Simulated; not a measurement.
# BrAg, r2SCAN: a self-consistent calculation at fixed positions

Program: an electronic-structure code (development build), plane waves with its own PAW datasets. The cell is strained, with displaced atoms. It was generated, and needn't be a real material.

## Input

Lengths are in Å, energies in eV and positions fractional. Keys for the starting density, mixing and convergence are left out.

```yaml
crystal:
  lattice:
    - [-0.020404, 2.849874, 2.854285]
    - [2.730422, 0.059374, 2.774507]
    - [2.736441, 2.776115, 0.053356]
  atoms:
    - { symbol: Br, position: [0.504755, 0.489768, 0.51055] }
    - { symbol: Ag, position: [0.985107, 0.998196, 0.012608] }
kpoints:
  mp_grid: { grid: [6, 6, 6], shift: [0.5, 0.5, 0.5] }
magnetization:
  spin_polarized: false
scf:
  occupations: { method: cold, width: 0.0765 }
  lower_state_search: "off"
hamiltonian:
  pseudopotentials: { kind: paw }
  xc: r2scan
basis:
  ecutwfc: 500
```

## Result

- Free energy: -10397.5752 eV per cell, -5198.7876 eV per atom (its zero depends on the PAW datasets)
- Energy extrapolated to zero smearing: -10397.5752 eV per cell
- Valence electrons: 26
- k-points at the start of the run: 108
- Spin: not polarised

Electrons near each atom are the smooth valence density's integral over a sphere (radii in Å: Br 1.40, Ag 1.40). The spheres may overlap, only waves up to 11 Å⁻¹ are summed, and the values aren't ionic charges.

| Atom | Electrons |
|---|---|
| Br 1 | 6.21 |
| Ag 2 | 17.99 |

Long-wave Fourier components of the smooth valence density, as the integral over the cell of the density times exp(-iG·r), in electrons:

| h k l | d, Å | Re | Im |
|---|---|---|---|
| 1 0 0 | 3.266 | 10.0 | 1.36 |
| 1 1 1 | 3.234 | 10.1 | 0.45 |
| 0 0 1 | 3.154 | 9.96 | -0.83 |
| 0 1 0 | 3.144 | 9.99 | -0.05 |
| 1 1 0 | 2.785 | 14.4 | 1.34 |
| 1 0 1 | 2.781 | 14.4 | -0.06 |
| 0 1 1 | 2.744 | 14.2 | -0.81 |
| 2 1 1 | 2.017 | 9.30 | 0.97 |
| 1 0 -1 | 1.964 | 8.82 | 1.45 |
| 1 -1 0 | 1.958 | 8.86 | 0.61 |
| 1 1 2 | 1.948 | 8.80 | -0.50 |
| 1 2 1 | 1.945 | 8.78 | 0.32 |
| 0 1 -1 | 1.923 | 8.56 | 0.80 |
| 2 1 0 | 1.704 | 6.31 | 1.30 |

This state isn't known to be the ground state.
